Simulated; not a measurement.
# Si2Fe3Dy2, RPBE: a self-consistent calculation at fixed positions

Program: an electronic-structure code (development build), plane waves with its own PAW datasets. The cell is disordered. It was generated, and needn't be a real material.

## Input

Lengths are in Å, energies in eV and positions fractional. Keys for the starting density, mixing and convergence are left out.

```yaml
crystal:
  lattice:
    - [4.911538, -0.407378, -0.146845]
    - [-0.458399, 5.242086, -0.749325]
    - [-0.797211, 0.075258, 4.999206]
  atoms:
    - { symbol: Si, position: [0.777437, 0.6478, 0.932047] }
    - { symbol: Si, position: [0.355125, 0.378324, 0.5257] }
    - { symbol: Fe, position: [0.154751, 0.86354, 0.320375] }
    - { symbol: Fe, position: [0.698969, 0.662194, 0.40054] }
    - { symbol: Dy, position: [0.836202, 0.197751, 0.571198] }
    - { symbol: Dy, position: [0.435861, 0.156786, 0.989829] }
    - { symbol: Fe, position: [0.241655, 0.616847, 0.898406] }
kpoints:
  mp_grid: { grid: [4, 4, 4], shift: [0.0, 0.5, 0.5] }
magnetization:
  spin_polarized: false
scf:
  occupations: { method: fermi_dirac }
  lower_state_search: "off"
hamiltonian:
  pseudopotentials: { kind: paw }
  xc: rpbe
basis:
  ecutwfc: 420
```

## Result

- Free energy: -35957.9327 eV per cell, -5136.8475 eV per atom (its zero depends on the PAW datasets)
- Energy extrapolated to zero smearing: -35957.1339 eV per cell
- Valence electrons: 96
- k-points at the start of the run: 32
- Spin: not polarised

Electrons near each atom are the smooth valence density's integral over a sphere (radii in Å: Si 1.40, Fe 1.40, Dy 1.40). The spheres may overlap, only waves up to 11 Å⁻¹ are summed, and the values aren't ionic charges.

| Atom | Electrons |
|---|---|
| Si 1 | 3.44 |
| Si 2 | 3.65 |
| Fe 3 | 15.52 |
| Fe 4 | 15.72 |
| Dy 5 | 18.16 |
| Dy 6 | 18.08 |
| Fe 7 | 15.76 |

Long-wave Fourier components of the smooth valence density, as its integral over the cell times exp(-iG·r), in electrons:

| h k l | d, Å | Re | Im |
|---|---|---|---|
| 0 1 0 | 5.188 | 2.35 | 2.80 |
| 0 0 1 | 4.920 | -4.77 | -2.90 |
| 1 0 0 | 4.756 | -3.47 | -4.20 |
| 1 -1 0 | 3.890 | -8.89 | -10.8 |
| 0 1 -1 | 3.863 | -18.3 | 4.47 |
| 1 0 -1 | 3.846 | -17.8 | -28.4 |
| 0 1 1 | 3.335 | 13.8 | -10.4 |
| 1 1 0 | 3.217 | 12.2 | 3.96 |
| 1 -1 -1 | 3.148 | 10.1 | 3.17 |
| 1 0 1 | 3.109 | -16.4 | -28.8 |
| 1 1 -1 | 3.035 | -4.71 | 20.3 |
| 1 -1 1 | 2.963 | -28.9 | -20.5 |
| 0 2 0 | 2.594 | -18.5 | -26.3 |
| 1 -2 0 | 2.482 | -9.15 | -23.3 |

This state isn't known to be the ground state.
